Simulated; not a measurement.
# Dy4Ge4Al2, PBE: a self-consistent calculation at fixed positions

Program: an electronic-structure code (development build), plane waves with its own PAW datasets. The cell is strained, with displaced atoms. It was generated, and needn't be a real material.

## Input

Lengths are in Å, energies in eV and positions fractional. Keys for the starting density, mixing and convergence are left out.

```yaml
crystal:
  lattice:
    - [7.136873, 0.04158, -0.042748]
    - [0.04158, 6.889337, -0.007526]
    - [-0.026133, -0.004601, 4.220814]
  atoms:
    - { symbol: Dy, position: [0.178935, 0.671313, 0.471806] }
    - { symbol: Dy, position: [0.355391, 0.18963, 0.451561] }
    - { symbol: Dy, position: [0.833906, 0.328652, 0.454583] }
    - { symbol: Dy, position: [0.65307, 0.833913, 0.506129] }
    - { symbol: Ge, position: [0.631695, 0.149206, 0.984852] }
    - { symbol: Ge, position: [0.890527, 0.650124, 0.92914] }
    - { symbol: Ge, position: [0.348332, 0.867615, 0.97198] }
    - { symbol: Ge, position: [0.141105, 0.327438, 0.91104] }
    - { symbol: Al, position: [0.986879, 0.969803, 0.016958] }
    - { symbol: Al, position: [0.513345, 0.528413, 0.042993] }
kpoints:
  mp_grid: { grid: [3, 3, 4], shift: [0.5, 0.5, 0.5] }
magnetization:
  spin_polarized: false
scf:
  occupations: { method: fermi_dirac }
  lower_state_search: "off"
hamiltonian:
  pseudopotentials: { kind: paw }
  xc: pbe
basis:
  ecutwfc: 420
```

## Result

- Free energy: -60667.7955 eV per cell, -6066.7796 eV per atom (its zero depends on the PAW datasets)
- Energy extrapolated to zero smearing: -60666.3310 eV per cell
- Valence electrons: 142
- k-points at the start of the run: 18
- Spin: not polarised

Electrons near each atom are the smooth valence density's integral over a sphere (radii in Å: Dy 1.40, Ge 1.40, Al 1.40). The spheres may overlap, only waves up to 11 Å⁻¹ are summed, and the values aren't ionic charges.

| Atom | Electrons |
|---|---|
| Dy 1 | 18.01 |
| Dy 2 | 18.08 |
| Dy 3 | 17.97 |
| Dy 4 | 18.01 |
| Ge 5 | 13.13 |
| Ge 6 | 13.18 |
| Ge 7 | 13.14 |
| Ge 8 | 13.05 |
| Al 9 | 2.12 |
| Al 10 | 2.02 |

Long-wave Fourier components of the smooth valence density, as the integral over the cell of the density times exp(-iG·r), in electrons:

| h k l | d, Å | Re | Im |
|---|---|---|---|
| 1 0 0 | 7.136 | -2.64 | -2.58 |
| 0 1 0 | 6.889 | 1.36 | -2.16 |
| 1 1 0 | 4.986 | -29.3 | 3.28 |
| 1 -1 0 | 4.927 | -32.7 | -1.69 |
| 0 0 1 | 4.221 | -15.2 | 2.40 |
| 1 0 -1 | 3.652 | 3.87 | -6.38 |
| 1 0 1 | 3.614 | 3.14 | 3.16 |
| 0 1 -1 | 3.602 | 9.46 | 0.92 |
| 0 1 1 | 3.595 | -0.57 | -2.19 |
| 2 0 0 | 3.568 | -26.9 | 1.19 |
| 0 2 0 | 3.445 | -44.0 | 1.67 |
| 1 1 -1 | 3.237 | -1.40 | 7.93 |
| 1 -1 -1 | 3.216 | 3.07 | -9.35 |
| 1 1 1 | 3.206 | -0.30 | -10.6 |

This state isn't known to be the ground state. Spin polarisation was switched off, and a magnetic state may lie much lower.
